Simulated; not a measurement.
# Cs2Ti2O5, PBE: a self-consistent calculation at fixed positions

Program: an electronic-structure code (development build), plane waves with its own PAW datasets. The cell is disordered. It was generated, and needn't be a real material.

## Input

Lengths are in Å, energies in eV and positions fractional. Keys for the starting density, mixing and convergence are left out.

```yaml
crystal:
  lattice:
    - [5.807809, -0.483308, -1.203514]
    - [0.206878, 5.190224, -0.718068]
    - [-0.780349, -1.168519, 6.029434]
  atoms:
    - { symbol: Cs, position: [0.537287, 0.599816, 0.248191] }
    - { symbol: Cs, position: [0.993912, 0.114395, 0.228844] }
    - { symbol: Ti, position: [0.508599, 0.792194, 0.793826] }
    - { symbol: Ti, position: [0.15598, 0.133067, 0.781311] }
    - { symbol: O, position: [0.384414, 0.016215, 0.54094] }
    - { symbol: O, position: [0.110196, 0.583705, 0.711153] }
    - { symbol: O, position: [0.427484, 0.347691, 0.692941] }
    - { symbol: O, position: [0.766376, 0.002661, 0.685311] }
    - { symbol: O, position: [0.646656, 0.230099, 0.872347] }
kpoints:
  mp_grid: { grid: [3, 4, 3], shift: [0.5, 0.5, 0.5] }
magnetization:
  spin_polarized: false
scf:
  occupations: { method: fermi_dirac }
  lower_state_search: "off"
hamiltonian:
  pseudopotentials: { kind: paw }
  xc: pbe
basis:
  ecutwfc: 420
```

## Result

- Free energy: -19167.1060 eV per cell, -2129.6784 eV per atom (its zero depends on the PAW datasets)
- Energy extrapolated to zero smearing: -19166.9485 eV per cell
- Valence electrons: 72
- k-points at the start of the run: 18
- Spin: not polarised

Electrons near each atom are the smooth valence density's integral over a sphere (radii in Å: Cs 1.40, Ti 1.40, O 0.95). The spheres may overlap, only waves up to 11 Å⁻¹ are summed, and the values aren't ionic charges.

| Atom | Electrons |
|---|---|
| Cs 1 | 6.75 |
| Cs 2 | 6.75 |
| Ti 3 | 10.78 |
| Ti 4 | 10.64 |
| O 5 | 5.57 |
| O 6 | 5.41 |
| O 7 | 5.52 |
| O 8 | 5.51 |
| O 9 | 5.49 |

Long-wave Fourier components of the smooth valence density, as its integral over the cell times exp(-iG·r), in electrons:

| h k l | d, Å | Re | Im |
|---|---|---|---|
| 1 0 0 | 5.623 | -11.8 | -5.99 |
| 0 0 1 | 5.533 | -1.51 | 28.1 |
| 0 1 0 | 4.919 | 12.3 | -5.76 |
| 1 0 -1 | 4.807 | -6.19 | 11.7 |
| 0 1 -1 | 4.538 | -5.13 | -9.66 |
| 1 -1 0 | 3.957 | 6.09 | 9.27 |
| 1 1 -1 | 3.828 | 11.4 | 6.03 |
| 1 1 0 | 3.491 | 0.23 | -6.48 |
| 1 0 1 | 3.424 | 6.69 | -1.96 |
| 1 -1 1 | 3.295 | -1.75 | -1.50 |
| 0 1 1 | 3.172 | 0.61 | 4.98 |
| 1 -1 -1 | 3.148 | 4.10 | 5.91 |
| 2 0 -1 | 2.922 | -6.99 | -6.37 |
| 1 1 -2 | 2.889 | -12.2 | 1.74 |

This state isn't known to be the ground state.
